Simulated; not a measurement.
# Nd4C2P4O2, PBE: a self-consistent calculation at fixed positions

Program: an electronic-structure code (development build), plane waves with its own PAW datasets. The cell is a known structure type with other elements put in, then strained and with its atoms displaced. It was generated, and needn't be a real material.

## Input

Lengths are in Å, energies in eV and positions fractional. Keys for the starting density, mixing and convergence are left out.

```yaml
crystal:
  lattice:
    - [-0.020317, 4.136904, -0.042858]
    - [7.28538, -2.104705, 0.050674]
    - [-1.004895, 2.149237, -7.31543]
  atoms:
    - { symbol: Nd, position: [0.109301, 0.948871, 0.69636] }
    - { symbol: Nd, position: [0.910428, 0.05616, 0.300436] }
    - { symbol: Nd, position: [0.195682, 0.606148, 0.306591] }
    - { symbol: Nd, position: [0.868089, 0.407358, 0.721422] }
    - { symbol: C, position: [0.433949, 0.691178, 0.860654] }
    - { symbol: C, position: [0.612945, 0.32013, 0.12329] }
    - { symbol: P, position: [0.196967, 0.290262, 0.956524] }
    - { symbol: P, position: [0.852857, 0.726099, 0.022197] }
    - { symbol: P, position: [0.601683, 0.646173, 0.532028] }
    - { symbol: P, position: [0.44343, 0.361606, 0.456767] }
    - { symbol: O, position: [0.293692, 0.92599, 0.379645] }
    - { symbol: O, position: [0.747858, 0.08402, 0.623938] }
kpoints:
  mp_grid: { grid: [5, 3, 3], shift: [0.5, 0.5, 0.5] }
magnetization:
  spin_polarized: false
scf:
  occupations: { method: fermi_dirac }
  lower_state_search: "off"
hamiltonian:
  pseudopotentials: { kind: paw }
  xc: pbe
basis:
  ecutwfc: 420
```

## Result

- Free energy: -33982.5896 eV per cell, -2831.8825 eV per atom (its zero depends on the PAW datasets)
- Energy extrapolated to zero smearing: -33981.5670 eV per cell
- Valence electrons: 96
- k-points at the start of the run: 23
- Spin: not polarised

Electrons near each atom are the smooth valence density's integral over a sphere (radii in Å: Nd 1.40, C 1.06, P 1.39, O 0.95). The spheres may overlap, only waves up to 11 Å⁻¹ are summed, and the values aren't ionic charges.

| Atom | Electrons |
|---|---|
| Nd 1 | 11.56 |
| Nd 2 | 11.51 |
| Nd 3 | 11.68 |
| Nd 4 | 11.62 |
| C 5 | 3.22 |
| C 6 | 3.20 |
| P 7 | 4.34 |
| P 8 | 4.32 |
| P 9 | 4.93 |
| P 10 | 4.83 |
| O 11 | 5.67 |
| O 12 | 5.65 |

Long-wave Fourier components of the smooth valence density, as its integral over the cell times exp(-iG·r), in electrons:

| h k l | d, Å | Re | Im |
|---|---|---|---|
| 0 0 1 | 7.289 | -17.3 | 1.11 |
| 0 1 0 | 7.204 | 3.38 | 0.47 |
| 0 1 -1 | 5.522 | -12.3 | -0.40 |
| 0 1 1 | 4.801 | -3.16 | -1.89 |
| 1 -1 1 | 3.900 | 12.6 | -2.25 |
| 1 0 0 | 3.847 | 13.9 | -1.44 |
| 1 0 1 | 3.811 | -10.2 | 4.62 |
| 1 -1 0 | 3.786 | -3.58 | 1.69 |
| 0 0 2 | 3.644 | -17.4 | 3.12 |
| 0 2 0 | 3.602 | 13.7 | -0.39 |
| 0 1 -2 | 3.451 | 3.72 | 2.79 |
| 0 2 -1 | 3.424 | -0.32 | 1.59 |
| 1 -1 2 | 3.172 | 2.59 | -3.32 |
| 1 -2 1 | 3.144 | 16.5 | -0.62 |

This state isn't known to be the ground state.
